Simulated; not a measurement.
# LaSi2Rh2, r2SCAN: a self-consistent calculation at fixed positions

Program: an electronic-structure code (development build), plane waves with its own PAW datasets. The cell is a known structure type with other elements put in, then strained and with its atoms displaced. It was generated, and needn't be a real material.

## Input

Lengths are in Å, energies in eV and positions fractional. Keys for the starting density, mixing and convergence are left out.

```yaml
crystal:
  lattice:
    - [-0.020078, 4.049953, -0.128247]
    - [4.125421, -0.020078, -0.011779]
    - [2.067166, 2.172741, -5.072627]
  atoms:
    - { symbol: La, position: [0.983047, 0.00087, 0.988304] }
    - { symbol: Si, position: [0.380823, 0.366853, 0.254294] }
    - { symbol: Si, position: [0.64037, 0.655736, 0.731362] }
    - { symbol: Rh, position: [0.747286, 0.247161, 0.509392] }
    - { symbol: Rh, position: [0.230912, 0.760142, 0.542629] }
kpoints:
  mp_grid: { grid: [5, 5, 4], shift: [0.5, 0.0, 0.0] }
magnetization:
  spin_polarized: false
scf:
  occupations: { method: fermi_dirac, width: 0.0798 }
  lower_state_search: "off"
hamiltonian:
  pseudopotentials: { kind: paw }
  xc: r2scan
basis:
  ecutwfc: 500
```

## Result

- Free energy: -20378.1252 eV per cell, -4075.6250 eV per atom (its zero depends on the PAW datasets)
- Energy extrapolated to zero smearing: -20378.0953 eV per cell
- Valence electrons: 53
- k-points at the start of the run: 51
- Spin: not polarised

Electrons near each atom are the smooth valence density's integral over a sphere (radii in Å: La 1.40, Si 1.40, Rh 1.40). The spheres may overlap, only waves up to 11 Å⁻¹ are summed, and the values aren't ionic charges.

| Atom | Electrons |
|---|---|
| La 1 | 8.31 |
| Si 2 | 3.75 |
| Si 3 | 4.30 |
| Rh 4 | 16.70 |
| Rh 5 | 16.77 |

Long-wave Fourier components of the smooth valence density, as the integral over the cell of the density times exp(-iG·r), in electrons:

| h k l | d, Å | Re | Im |
|---|---|---|---|
| 0 0 1 | 4.995 | -21.0 | 5.16 |
| 1 0 1 | 3.833 | 4.45 | 0.97 |
| 0 1 1 | 3.821 | -0.73 | 1.15 |
| 0 1 0 | 3.805 | 4.44 | 0.12 |
| 1 0 0 | 3.669 | 4.32 | 0.84 |
| 1 -1 0 | 2.902 | -15.1 | -1.49 |
| 1 1 1 | 2.873 | -15.0 | 2.87 |
| 1 0 2 | 2.654 | 1.28 | 1.59 |
| 0 1 2 | 2.599 | 8.28 | -1.15 |
| 0 1 -1 | 2.583 | 5.20 | -0.18 |
| 1 -1 1 | 2.555 | 21.0 | -0.80 |
| 1 1 2 | 2.545 | 20.0 | -4.29 |
| 0 0 2 | 2.498 | 18.0 | -5.35 |
| 1 0 -1 | 2.494 | 0.82 | -0.65 |

This state isn't known to be the ground state.
